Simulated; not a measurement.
# V2F6, r2SCAN: a self-consistent calculation at fixed positions

Program: an electronic-structure code (development build), plane waves with its own PAW datasets. The cell is a known structure type with other elements put in, at an estimated volume. It was generated, and needn't be a real material.

## Input

Lengths are in Å, energies in eV and positions fractional. Keys for the starting density, mixing and convergence are left out.

```yaml
crystal:
  lattice:
    - [3.83859795, 0.0, 0.0]
    - [0.0, 3.83859795, 0.0]
    - [0.0, 0.0, 7.6771959]
  atoms:
    - { symbol: V, position: [0.0, 0.0, 0.0], spin: 2.0 }
    - { symbol: V, position: [0.0, 0.0, 0.5], spin: 2.0 }
    - { symbol: F, position: [0.5, 0.0, 0.0] }
    - { symbol: F, position: [0.5, 0.0, 0.5] }
    - { symbol: F, position: [0.0, 0.5, 0.0] }
    - { symbol: F, position: [0.0, 0.5, 0.5] }
    - { symbol: F, position: [0.0, 0.0, 0.25] }
    - { symbol: F, position: [0.0, 0.0, 0.75] }
kpoints:
  mp_grid: { grid: [5, 5, 3], shift: [0.5, 0.5, 0.5] }
magnetization:
  spin_polarized: true
scf:
  occupations: { method: fermi_dirac }
  lower_state_search: "off"
hamiltonian:
  pseudopotentials: { kind: paw }
  xc: r2scan
basis:
  ecutwfc: 500
```

## Result

- Free energy: -10701.3280 eV per cell, -1337.6660 eV per atom (its zero depends on the PAW datasets)
- Energy extrapolated to zero smearing: -10701.2411 eV per cell
- Valence electrons: 68
- k-points at the start of the run: 12
- Spin: collinear
- Total spin moment of the cell: about 4.0 μB

Electrons near each atom are the smooth valence density's integral over a sphere (radii in Å: V 1.40, F 0.96). The spheres may overlap, only waves up to 11 Å⁻¹ are summed, and the values aren't ionic charges. The spin moments are the program's own, from other spheres that don't overlap.

| Atom | Electrons | Spin moment, μB |
|---|---|---|
| V 1 | 13.00 | 1.54 |
| V 2 | 13.00 | 1.54 |
| F 3 | 6.79 | 0.01 |
| F 4 | 6.79 | 0.01 |
| F 5 | 6.79 | 0.01 |
| F 6 | 6.79 | 0.01 |
| F 7 | 6.79 | 0.01 |
| F 8 | 6.79 | 0.01 |

Long-wave Fourier components of the smooth valence density, as the integral over the cell of the density times exp(-iG·r), in electrons:

| h k l | d, Å | Re | Im |
|---|---|---|---|
| 0 0 2 | 3.839 | 30.9 | 0.00 |
| 0 1 0 | 3.839 | 30.9 | 0.00 |
| 1 0 0 | 3.839 | 30.9 | 0.00 |
| 0 1 2 | 2.714 | 4.84 | 0.00 |
| 0 1 -2 | 2.714 | 4.84 | 0.00 |
| 1 0 2 | 2.714 | 4.84 | 0.00 |
| 1 0 -2 | 2.714 | 4.84 | 0.00 |
| 1 1 0 | 2.714 | 4.84 | 0.00 |
| 1 -1 0 | 2.714 | 4.84 | 0.00 |
| 1 1 2 | 2.216 | -13.8 | 0.00 |
| 1 1 -2 | 2.216 | -13.8 | 0.00 |
| 1 -1 2 | 2.216 | -13.8 | 0.00 |
| 1 -1 -2 | 2.216 | -13.8 | 0.00 |
| 0 0 4 | 1.919 | 33.9 | 0.00 |

This state isn't known to be the ground state.
